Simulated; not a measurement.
# Y3Au3Sb2, PBE: a self-consistent calculation at fixed positions

Program: an electronic-structure code (development build), plane waves with its own PAW datasets. The cell is a known structure type with other elements put in, at an estimated volume. It was generated, and needn't be a real material.

## Input

Lengths are in Å, energies in eV and positions fractional. Keys for the starting density, mixing and convergence are left out.

```yaml
crystal:
  lattice:
    - [5.960077, 0.0, 0.0]
    - [-2.980039, 5.161583, 0.0]
    - [-2.980039, 1.720528, 6.897967]
  atoms:
    - { symbol: "Y", position: [0.5, 0.5, 0.5] }
    - { symbol: Au, position: [0.5, 0.0, 0.0] }
    - { symbol: Au, position: [0.0, 0.5, 0.0] }
    - { symbol: Au, position: [0.5, 0.5, 0.0] }
    - { symbol: Sb, position: [0.2423, 0.7577, 0.7269] }
    - { symbol: Sb, position: [0.7577, 0.2423, 0.2731] }
    - { symbol: "Y", position: [0.0807, 0.9193, 0.2421] }
    - { symbol: "Y", position: [0.9193, 0.0807, 0.7579] }
kpoints:
  mp_grid: { grid: [4, 4, 3], shift: [0.0, 0.0, 0.5] }
magnetization:
  spin_polarized: false
scf:
  occupations: { method: gaussian, width: 0.0143 }
  lower_state_search: "off"
hamiltonian:
  pseudopotentials: { kind: paw }
  xc: pbe
basis:
  ecutwfc: 420
```

## Result

- Free energy: -63965.0359 eV per cell, -7995.6295 eV per atom (its zero depends on the PAW datasets)
- Energy extrapolated to zero smearing: -63965.0353 eV per cell
- Valence electrons: 120
- k-points at the start of the run: 17
- Spin: not polarised

Electrons near each atom are the smooth valence density's integral over a sphere (radii in Å: Y 1.40, Au 1.40, Sb 1.40). The spheres may overlap, only waves up to 11 Å⁻¹ are summed, and the values aren't ionic charges.

| Atom | Electrons |
|---|---|
| Y 1 | 8.69 |
| Au 2 | 17.99 |
| Au 3 | 17.99 |
| Au 4 | 17.99 |
| Sb 5 | 13.33 |
| Sb 6 | 13.33 |
| Y 7 | 8.76 |
| Y 8 | 8.76 |

Long-wave Fourier components of the smooth valence density, as its integral over the cell times exp(-iG·r), in electrons:

| h k l | d, Å | Re | Im |
|---|---|---|---|
| 0 0 1 | 6.898 | 39.6 | 0.00 |
| 1 0 0 | 5.008 | -8.57 | 0.00 |
| 1 -1 -1 | 5.008 | -8.56 | 0.00 |
| 0 1 0 | 5.008 | -8.57 | 0.00 |
| 1 0 -1 | 4.619 | -22.9 | 0.00 |
| 1 -1 0 | 4.619 | -22.9 | 0.00 |
| 0 1 1 | 4.619 | -22.9 | 0.00 |
| 1 0 1 | 3.654 | 7.23 | 0.00 |
| 1 -1 -2 | 3.654 | 7.23 | 0.00 |
| 0 1 -1 | 3.654 | 7.23 | 0.00 |
| 0 0 2 | 3.449 | 14.5 | 0.00 |
| 1 0 -2 | 3.229 | -22.5 | 0.00 |
| 1 -1 1 | 3.229 | -22.5 | 0.00 |
| 0 1 2 | 3.229 | -22.5 | 0.00 |

This state isn't known to be the ground state.
